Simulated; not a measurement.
# Hf2S, a composed functional: a self-consistent calculation at fixed positions

Program: an electronic-structure code (development build), plane waves with its own PAW datasets. The cell is a known structure type with other elements put in, then strained and with its atoms displaced. It was generated, and needn't be a real material.

## Input

Lengths are in Å, energies in eV and positions fractional. Keys for the starting density, mixing and convergence are left out.

```yaml
crystal:
  lattice:
    - [0.005522, 3.097705, -0.027442]
    - [3.338042, 0.005522, 0.134703]
    - [1.429849, 1.600902, -5.849564]
  atoms:
    - { symbol: Hf, position: [0.343282, 0.320257, 0.320596] }
    - { symbol: Hf, position: [0.673861, 0.637954, 0.696774] }
    - { symbol: S, position: [0.003196, 0.988486, 0.982912] }
kpoints:
  mp_grid: { grid: [4, 4, 2], shift: [0, 0, 0] }
magnetization:
  spin_polarized: false
scf:
  occupations: { method: fermi_dirac }
hamiltonian:
  pseudopotentials: { kind: paw }
  xc: { exchange: pbe, correlation: pbe, exx: { coeff: 0.305 } }
basis:
  ecutwfc: 420
```

## Result

The hybrid ran on the mesh above. Its free energy and density were then corrected to a 6×6×3 mesh, by adding the change that a PBE run showed between the two meshes.

- Free energy: -32342.3652 eV per cell, -10780.7884 eV per atom (its zero depends on the PAW datasets)
- Valence electrons: 58
- k-points at the start of the run: 20
- Spin: not polarised

Electrons near each atom are the smooth valence density's integral over a sphere (radii in Å: Hf 1.40, S 1.32). The spheres may overlap, only waves up to 11 Å⁻¹ are summed, and the values aren't ionic charges.

| Atom | Electrons |
|---|---|
| Hf 1 | 23.81 |
| Hf 2 | 23.88 |
| S 3 | 5.45 |

Long-wave Fourier components of the smooth valence density, as its integral over the cell times exp(-iG·r), in electrons:

| h k l | d, Å | Re | Im |
|---|---|---|---|
| 0 0 1 | 5.888 | -12.8 | 1.50 |
| 0 1 0 | 3.275 | -16.6 | -2.32 |
| 0 1 1 | 3.138 | -17.4 | -1.07 |
| 1 0 1 | 3.008 | -18.2 | 2.47 |
| 1 0 0 | 2.983 | -14.8 | 0.94 |
| 0 0 2 | 2.944 | -21.4 | 3.25 |
| 0 1 -1 | 2.647 | 32.7 | 5.68 |
| 1 0 2 | 2.452 | 29.9 | -4.32 |
| 0 1 2 | 2.443 | 30.5 | 1.11 |
| 1 0 -1 | 2.411 | 30.5 | -0.18 |
| 1 1 1 | 2.273 | 28.9 | 0.85 |
| 1 -1 0 | 2.263 | 28.4 | -5.20 |
| 1 -1 1 | 2.162 | -7.62 | 2.12 |
| 1 1 0 | 2.151 | -10.6 | -0.82 |

This state isn't known to be the ground state.
